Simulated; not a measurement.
# Os2, PBE: a self-consistent calculation at fixed positions

Program: an electronic-structure code (development build), plane waves with its own PAW datasets. The cell is a known structure type with other elements put in, then strained and with its atoms displaced. It was generated, and needn't be a real material.

## Input

Lengths are in Å, energies in eV and positions fractional. Keys for the starting density, mixing and convergence are left out.

```yaml
crystal:
  lattice:
    - [1.382011, 2.377888, -0.012191]
    - [-1.42385, 2.402044, 0.031101]
    - [-0.068848, 0.017363, 4.349317]
  atoms:
    - { symbol: Os, position: [0.354597, 0.327727, 0.250646] }
    - { symbol: Os, position: [0.669533, 0.66588, 0.746907] }
kpoints:
  mp_grid: { grid: [7, 7, 4], shift: [0.0, 0.0, 0.5] }
magnetization:
  spin_polarized: false
scf:
  occupations: { method: fermi_dirac }
  lower_state_search: "off"
hamiltonian:
  pseudopotentials: { kind: paw }
  xc: pbe
basis:
  ecutwfc: 420
```

## Result

- Free energy: -22768.9921 eV per cell, -11384.4960 eV per atom (its zero depends on the PAW datasets)
- Energy extrapolated to zero smearing: -22768.9560 eV per cell
- Valence electrons: 32
- k-points at the start of the run: 98
- Spin: not polarised

Electrons near each atom are the smooth valence density's integral over a sphere (radii in Å: Os 1.40). The spheres may overlap, only waves up to 11 Å⁻¹ are summed, and the values aren't ionic charges.

| Atom | Electrons |
|---|---|
| Os 1 | 15.06 |
| Os 2 | 15.06 |

Long-wave Fourier components of the smooth valence density, as its integral over the cell times exp(-iG·r), in electrons:

| h k l | d, Å | Re | Im |
|---|---|---|---|
| 0 0 1 | 4.348 | -0.28 | 0.00 |
| 0 1 0 | 2.437 | -6.81 | -0.14 |
| 1 0 0 | 2.401 | -7.49 | 0.57 |
| 1 1 0 | 2.390 | -6.27 | 0.35 |
| 0 0 2 | 2.174 | -11.7 | -0.18 |
| 0 1 1 | 2.155 | -10.0 | -0.28 |
| 1 0 -1 | 2.122 | 9.45 | -0.79 |
| 1 1 1 | 2.101 | 9.85 | -0.47 |
| 0 1 -1 | 2.098 | 9.69 | 0.12 |
| 1 1 -1 | 2.087 | -9.60 | 0.61 |
| 1 0 1 | 2.082 | -8.97 | 0.61 |
| 0 1 2 | 1.648 | 3.38 | 0.12 |
| 1 0 -2 | 1.630 | 3.40 | -0.31 |
| 1 1 2 | 1.614 | 2.79 | -0.11 |

This state isn't known to be the ground state.
